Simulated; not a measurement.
# ReO6Sr2Zn, r2SCAN: a self-consistent calculation at fixed positions

Program: an electronic-structure code (development build), plane waves with its own PAW datasets. The cell is strained, with displaced atoms. It was generated, and needn't be a real material.

## Input

Lengths are in Å, energies in eV and positions fractional. Keys for the starting density, mixing and convergence are left out.

```yaml
crystal:
  lattice:
    - [-0.015521, 5.680949, -0.016204]
    - [5.711474, -0.015521, 0.019613]
    - [2.833904, 2.844341, -4.085416]
  atoms:
    - { symbol: Re, position: [0.494432, 0.486829, 0.024092] }
    - { symbol: O, position: [0.259002, 0.253165, 0.480101] }
    - { symbol: O, position: [0.728962, 0.735893, 0.519061] }
    - { symbol: O, position: [0.243584, 0.301854, 0.984938] }
    - { symbol: O, position: [0.326242, 0.786522, 0.000475] }
    - { symbol: O, position: [0.795576, 0.739061, 0.986752] }
    - { symbol: O, position: [0.715188, 0.251686, 0.977247] }
    - { symbol: Sr, position: [0.76236, 0.264061, 0.476163] }
    - { symbol: Sr, position: [0.257789, 0.764319, 0.490127] }
    - { symbol: Zn, position: [0.025096, 0.995332, 0.96602] }
kpoints:
  mp_grid: { grid: [4, 4, 5], shift: [0.0, 0.0, 0.0] }
magnetization:
  spin_polarized: false
scf:
  occupations: { method: fermi_dirac }
  lower_state_search: "off"
hamiltonian:
  pseudopotentials: { kind: paw }
  xc: r2scan
basis:
  ecutwfc: 500
```

## Result

- Free energy: -24735.5395 eV per cell, -2473.5539 eV per atom (its zero depends on the PAW datasets)
- Energy extrapolated to zero smearing: -24735.4469 eV per cell
- Valence electrons: 83
- k-points at the start of the run: 42
- Spin: not polarised

Electrons near each atom are the smooth valence density's integral over a sphere (radii in Å: Re 1.40, O 0.95, Sr 1.40, Zn 1.40). The spheres may overlap, only waves up to 11 Å⁻¹ are summed, and the values aren't ionic charges.

| Atom | Electrons |
|---|---|
| Re 1 | 14.43 |
| O 2 | 5.79 |
| O 3 | 5.66 |
| O 4 | 5.71 |
| O 5 | 5.74 |
| O 6 | 5.73 |
| O 7 | 5.74 |
| Sr 8 | 7.98 |
| Sr 9 | 8.00 |
| Zn 10 | 11.63 |

Long-wave Fourier components of the smooth valence density, as its integral over the cell times exp(-iG·r), in electrons:

| h k l | d, Å | Re | Im |
|---|---|---|---|
| 0 1 0 | 4.697 | -2.58 | -0.34 |
| 1 0 1 | 4.677 | -3.53 | 1.96 |
| 0 1 1 | 4.667 | -2.80 | 3.05 |
| 1 0 0 | 4.652 | -3.93 | -1.62 |
| 0 0 1 | 4.087 | 17.6 | 0.79 |
| 1 -1 0 | 4.039 | 17.3 | -2.40 |
| 1 1 1 | 4.017 | 16.2 | 1.91 |
| 1 -1 1 | 2.885 | 15.4 | 0.06 |
| 1 1 0 | 2.866 | 14.7 | -1.86 |
| 1 1 2 | 2.864 | 13.6 | 0.70 |
| 1 -1 -1 | 2.860 | 14.6 | -3.12 |
| 0 2 1 | 2.856 | 16.6 | 5.12 |
| 2 0 1 | 2.840 | 18.6 | 1.57 |
| 0 1 -1 | 2.466 | 1.66 | -2.62 |

This state isn't known to be the ground state.
